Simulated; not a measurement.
# Ba2CuCaO2, a composed functional: a self-consistent calculation at fixed positions

Program: an electronic-structure code (development build), plane waves with its own PAW datasets. The cell is a known structure type with other elements put in, at an estimated volume. It was generated, and needn't be a real material.

## Input

Lengths are in Å, energies in eV and positions fractional. Keys for the starting density, mixing and convergence are left out.

```yaml
crystal:
  lattice:
    - [4.209855, 0.0, 0.0]
    - [-2.104928, 3.645847, 0.0]
    - [-2.104928, 1.215282, 9.642702]
  atoms:
    - { symbol: Ba, position: [0.7475, 0.2525, 0.2425] }
    - { symbol: Ba, position: [0.2525, 0.7475, 0.7575] }
    - { symbol: Cu, position: [0.5, 0.5, 0.5], spin: 1.0 }
    - { symbol: Ca, position: [0.0, 0.0, 0.0] }
    - { symbol: O, position: [0.439, 0.561, 0.317] }
    - { symbol: O, position: [0.561, 0.439, 0.683] }
kpoints:
  mp_grid: { grid: [3, 3, 1], shift: [0, 0, 0] }
magnetization:
  spin_polarized: true
scf:
  occupations: { method: fermi_dirac }
hamiltonian:
  pseudopotentials: { kind: paw }
  xc:
    exchange: pbe
    correlation: pbe
    exx: { coeff: 0.374, omega: 0.108 }
basis:
  ecutwfc: 420
```

## Result

The hybrid ran on the mesh above. Its free energy and density were then corrected to a 5×5×2 mesh, by adding the change that a PBE run showed between the two meshes.

- Free energy: -21490.6397 eV per cell, -3581.7733 eV per atom (its zero depends on the PAW datasets)
- Valence electrons: 61
- k-points at the start of the run: 4
- Spin: collinear
- Total spin moment of the cell: about 0.8 μB

Electrons near each atom are the smooth valence density's integral over a sphere (radii in Å: Ba 1.40, Cu 1.40, Ca 1.40, O 0.95). The spheres may overlap, only waves up to 11 Å⁻¹ are summed, and the values aren't ionic charges. The spin moments are the program's own, from other spheres that don't overlap.

| Atom | Electrons | Spin moment, μB |
|---|---|---|
| Ba 1 | 7.44 | 0.05 |
| Ba 2 | 7.44 | 0.05 |
| Cu 3 | 19.44 | 0.00 |
| Ca 4 | 8.47 | 0.41 |
| O 5 | 5.74 | 0.00 |
| O 6 | 5.74 | 0.00 |

Long-wave Fourier components of the smooth valence density, as its integral over the cell times exp(-iG·r), in electrons:

| h k l | d, Å | Re | Im |
|---|---|---|---|
| 0 0 1 | 9.643 | -13.2 | 0.00 |
| 0 0 2 | 4.821 | 4.70 | 0.00 |
| 1 -1 -1 | 3.617 | -19.0 | 0.00 |
| 0 1 0 | 3.617 | -19.0 | 0.00 |
| 1 0 0 | 3.617 | -19.0 | 0.00 |
| 1 -1 0 | 3.535 | 20.1 | 0.00 |
| 0 1 1 | 3.535 | 20.1 | 0.00 |
| 1 0 -1 | 3.535 | 20.1 | 0.00 |
| 1 0 1 | 3.256 | 29.2 | 0.00 |
| 1 -1 -2 | 3.256 | 29.2 | 0.00 |
| 0 1 -1 | 3.256 | 29.2 | 0.00 |
| 0 0 3 | 3.214 | -0.92 | 0.00 |
| 1 0 -2 | 3.084 | -6.48 | 0.00 |
| 1 -1 1 | 3.084 | -6.48 | 0.00 |

This state isn't known to be the ground state.
